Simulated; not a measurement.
# NdSe, HSE06: a self-consistent calculation at fixed positions

Program: an electronic-structure code (development build), plane waves with its own PAW datasets. The cell matches entry 1537356 of the Crystallography Open Database, at 0.990 times its volume per atom.

## Input

Lengths are in Å, energies in eV and positions fractional. Keys for the starting density, mixing and convergence are left out.

```yaml
crystal:
  lattice:
    - [0.0, 2.929166, 2.929166]
    - [2.929166, 0.0, 2.929166]
    - [2.929166, 2.929166, 0.0]
  atoms:
    - { symbol: Nd, position: [0.0, 0.0, 0.0], spin: 2.1 }
    - { symbol: Se, position: [0.5, 0.5, 0.5], spin: 0.0 }
  symmetry: { detect: false, time_reversal: true }
kpoints:
  mp_grid: { grid: [3, 3, 3], shift: [0, 0, 0] }
magnetization:
  spin_polarized: true
scf:
  occupations: { method: fermi_dirac }
hamiltonian:
  pseudopotentials: { kind: paw }
  xc: hse06
basis:
  ecutwfc: 420
```

## Result

The hybrid ran on the mesh above. Its free energy and density were then corrected to a 5×5×5 mesh, by adding the change that a PBE run showed between the two meshes.

- Free energy: -12808.4836 eV per cell, -6404.2418 eV per atom (its zero depends on the PAW datasets)
- Valence electrons: 30
- k-points at the start of the run: 14
- Spin: collinear
- Total spin moment of the cell: about 3.6 μB

Electrons near each atom are the smooth valence density's integral over a sphere (radii in Å: Nd 1.40, Se 1.40). The spheres may overlap, only waves up to 11 Å⁻¹ are summed, and the values aren't ionic charges. The spin moments are the program's own, from other spheres that don't overlap.

| Atom | Electrons | Spin moment, μB |
|---|---|---|
| Nd 1 | 11.55 | 3.22 |
| Se 2 | 15.26 | -0.02 |

Long-wave Fourier components of the smooth valence density, as its integral over the cell times exp(-iG·r), in electrons:

| h k l | d, Å | Re | Im |
|---|---|---|---|
| 0 0 1 | 3.382 | -4.28 | 0.00 |
| 0 1 0 | 3.382 | -4.28 | 0.00 |
| 1 0 0 | 3.382 | -4.25 | 0.00 |
| 1 1 1 | 3.382 | -4.28 | 0.00 |
| 0 1 1 | 2.929 | 17.0 | 0.00 |
| 1 0 1 | 2.929 | 17.0 | 0.00 |
| 1 1 0 | 2.929 | 17.0 | 0.00 |
| 0 1 -1 | 2.071 | 11.5 | 0.00 |
| 1 0 -1 | 2.071 | 11.5 | 0.00 |
| 1 1 2 | 2.071 | 11.5 | 0.00 |
| 1 2 1 | 2.071 | 11.5 | 0.00 |
| 1 -1 0 | 2.071 | 11.5 | 0.00 |
| 2 1 1 | 2.071 | 11.5 | 0.00 |
| 0 1 2 | 1.766 | -4.57 | 0.00 |

This state isn't known to be the ground state. A hybrid can settle in a wrong state on a partly filled d or f shell, so these values are doubtful.
